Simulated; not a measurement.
# BaNiGeH, a composed functional: a self-consistent calculation at fixed positions

Program: an electronic-structure code (development build), plane waves with its own PAW datasets. The cell is a known structure type with other elements put in, at an estimated volume. It was generated, and needn't be a real material.

## Input

Lengths are in Å, energies in eV and positions fractional. Keys for the starting density, mixing and convergence are left out.

```yaml
crystal:
  lattice:
    - [2.11585982, 3.66477413, 0.0]
    - [-2.11585982, 3.66477413, 0.0]
    - [0.0, 0.0, 5.08025562]
  atoms:
    - { symbol: Ba, position: [0.0, 0.0, 0.0] }
    - { symbol: Ni, position: [0.66667, 0.66666, 0.5395] }
    - { symbol: Ge, position: [0.33333, 0.33334, 0.4551] }
    - { symbol: H, position: [0.66667, 0.66666, 0.8703] }
kpoints:
  mp_grid: { grid: [5, 5, 4], shift: [0.0, 0.0, 0.5] }
magnetization:
  spin_polarized: false
scf:
  occupations: { method: fermi_dirac }
  lower_state_search: "off"
hamiltonian:
  pseudopotentials: { kind: paw }
  xc:
    exchange: { pbe: { weight: 1.0, kappa: 1.229, mu: 0.1493 } }
    correlation: pbe
basis:
  ecutwfc: 420
```

## Result

- Free energy: -15974.3077 eV per cell, -3993.5769 eV per atom (its zero depends on the PAW datasets)
- Energy extrapolated to zero smearing: -15974.2515 eV per cell
- Valence electrons: 43
- k-points at the start of the run: 14
- Spin: not polarised

Electrons near each atom are the smooth valence density's integral over a sphere (radii in Å: Ba 1.40, Ni 1.38, Ge 1.40, H 0.66). The spheres may overlap, only waves up to 11 Å⁻¹ are summed, and the values aren't ionic charges.

| Atom | Electrons |
|---|---|
| Ba 1 | 7.42 |
| Ni 2 | 17.63 |
| Ge 3 | 12.93 |
| H 4 | 0.66 |

Long-wave Fourier components of the smooth valence density, as its integral over the cell times exp(-iG·r), in electrons:

| h k l | d, Å | Re | Im |
|---|---|---|---|
| 0 0 1 | 5.080 | -20.1 | 1.25 |
| 0 1 0 | 3.665 | -8.42 | 4.29 |
| 1 0 0 | 3.665 | -8.42 | 4.29 |
| 1 1 0 | 3.665 | -8.42 | -4.29 |
| 0 1 1 | 2.972 | 8.62 | -3.49 |
| 0 1 -1 | 2.972 | 19.9 | -2.35 |
| 1 0 1 | 2.972 | 8.62 | -3.49 |
| 1 0 -1 | 2.972 | 19.9 | -2.35 |
| 1 1 1 | 2.972 | 19.9 | 2.35 |
| 1 1 -1 | 2.972 | 8.62 | 3.49 |
| 0 0 2 | 2.540 | 20.5 | -0.61 |
| 1 -1 0 | 2.116 | 20.2 | 0.00 |
| 1 2 0 | 2.116 | 20.2 | 0.00 |
| 2 1 0 | 2.116 | 20.2 | 0.00 |

This state isn't known to be the ground state.
